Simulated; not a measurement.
# In2Na2, PBE with spin-orbit coupling: a self-consistent calculation at fixed positions

Program: an electronic-structure code (development build), plane waves with its own PAW datasets. The cell is strained, with displaced atoms. It was generated, and needn't be a real material.

## Input

Lengths are in Å, energies in eV and positions fractional. Keys for the starting density, mixing and convergence are left out.

```yaml
crystal:
  lattice:
    - [-2.9e-05, 3.711122, 3.697051]
    - [3.646238, -0.009922, 3.706945]
    - [3.666148, 3.740926, -0.029832]
  atoms:
    - { symbol: In, position: [0.974459, 0.955004, 0.063083] }
    - { symbol: In, position: [0.241035, 0.286296, 0.258162] }
    - { symbol: Na, position: [0.503038, 0.531754, 0.467237] }
    - { symbol: Na, position: [0.71504, 0.720597, 0.747613] }
kpoints:
  mp_grid: { grid: [4, 4, 4], shift: [0.0, 0.5, 0.5] }
magnetization:
  noncollinear: true
  spin_orbit: true
scf:
  occupations: { method: methfessel_paxton, width: 0.0444 }
hamiltonian:
  pseudopotentials: { kind: paw_fr }
  xc: pbe
basis:
  ecutwfc: 420
```

## Result

- Free energy: -14172.7981 eV per cell, -3543.1995 eV per atom (its zero depends on the PAW datasets)
- Energy extrapolated to zero smearing: -14172.7981 eV per cell
- Valence electrons: 44
- k-points at the start of the run: 32
- Spin: spinor wavefunctions, with every site's spin moment under 0.01 μB

Electrons near each atom are the smooth valence density's integral over a sphere (radii in Å: In 1.40, Na 1.40). The spheres may overlap, only waves up to 11 Å⁻¹ are summed, and the values aren't ionic charges.

| Atom | Electrons |
|---|---|
| In 1 | 11.44 |
| In 2 | 11.44 |
| Na 3 | 8.31 |
| Na 4 | 8.32 |

Long-wave Fourier components of the smooth valence density, as its integral over the cell times exp(-iG·r), in electrons:

| h k l | d, Å | Re | Im |
|---|---|---|---|
| 0 0 1 | 4.304 | 1.00 | -7.50 |
| 0 1 0 | 4.273 | -1.56 | 2.07 |
| 1 0 0 | 4.258 | 1.04 | -0.71 |
| 1 1 1 | 4.258 | 7.40 | 3.16 |
| 1 0 1 | 3.731 | -0.17 | -2.46 |
| 1 1 0 | 3.717 | -0.32 | 0.94 |
| 0 1 1 | 3.656 | 0.43 | 0.05 |
| 0 1 -1 | 2.647 | 23.7 | 1.58 |
| 2 1 1 | 2.619 | 24.1 | 3.79 |
| 1 1 2 | 2.618 | 24.3 | -0.22 |
| 1 0 -1 | 2.614 | 24.3 | 4.05 |
| 1 -1 0 | 2.604 | 25.1 | 2.37 |
| 1 2 1 | 2.599 | 23.2 | 1.50 |
| 1 0 2 | 2.256 | 0.79 | -5.57 |

This state isn't known to be the ground state.
